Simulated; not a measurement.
# BaPtGe3, HSE06: a self-consistent calculation at fixed positions

Program: an electronic-structure code (development build), plane waves with its own PAW datasets. The cell is strained, with displaced atoms. It was generated, and needn't be a real material.

## Input

Lengths are in Å, energies in eV and positions fractional. Keys for the starting density, mixing and convergence are left out.

```yaml
crystal:
  lattice:
    - [0.034569, 4.432608, -0.01891]
    - [4.531545, 0.034569, 0.013192]
    - [2.268265, 2.254792, -4.997619]
  atoms:
    - { symbol: Ba, position: [0.042312, 0.970066, 0.014782] }
    - { symbol: Pt, position: [0.638623, 0.66909, 0.706529] }
    - { symbol: Ge, position: [0.448207, 0.373285, 0.163763] }
    - { symbol: Ge, position: [0.77457, 0.268553, 0.440405] }
    - { symbol: Ge, position: [0.230123, 0.714379, 0.517202] }
kpoints:
  mp_grid: { grid: [3, 3, 2], shift: [0, 0, 0] }
magnetization:
  spin_polarized: false
scf:
  occupations: { method: fermi_dirac }
hamiltonian:
  pseudopotentials: { kind: paw }
  xc: hse06
basis:
  ecutwfc: 420
```

## Result

The hybrid ran on the mesh above. Its free energy and density were then corrected to a 5×4×4 mesh, by adding the change that a PBE run showed between the two meshes.

- Free energy: -31369.6164 eV per cell, -6273.9233 eV per atom (its zero depends on the PAW datasets)
- Valence electrons: 70
- k-points at the start of the run: 10
- Spin: not polarised

Electrons near each atom are the smooth valence density's integral over a sphere (radii in Å: Ba 1.40, Pt 1.40, Ge 1.40). The spheres may overlap, only waves up to 11 Å⁻¹ are summed, and the values aren't ionic charges.

| Atom | Electrons |
|---|---|
| Ba 1 | 7.51 |
| Pt 2 | 17.36 |
| Ge 3 | 13.18 |
| Ge 4 | 13.03 |
| Ge 5 | 13.09 |

Long-wave Fourier components of the smooth valence density, as its integral over the cell times exp(-iG·r), in electrons:

| h k l | d, Å | Re | Im |
|---|---|---|---|
| 0 0 1 | 4.995 | -14.3 | 0.38 |
| 0 1 0 | 4.136 | -13.0 | 4.79 |
| 0 1 1 | 4.117 | -16.8 | -6.82 |
| 1 0 1 | 4.064 | -8.95 | -5.64 |
| 1 0 0 | 4.038 | -11.1 | 5.36 |
| 1 1 1 | 3.193 | 5.46 | -4.16 |
| 1 -1 0 | 3.144 | 3.48 | -2.60 |
| 1 1 2 | 2.693 | 23.2 | 6.93 |
| 0 1 -1 | 2.691 | 21.5 | -6.32 |
| 1 1 0 | 2.688 | 20.3 | -0.47 |
| 0 1 2 | 2.675 | 13.5 | 5.57 |
| 1 -1 1 | 2.673 | 15.9 | -0.59 |
| 1 0 2 | 2.673 | 7.14 | 3.16 |
| 1 0 -1 | 2.651 | 2.78 | -4.29 |

This state isn't known to be the ground state.
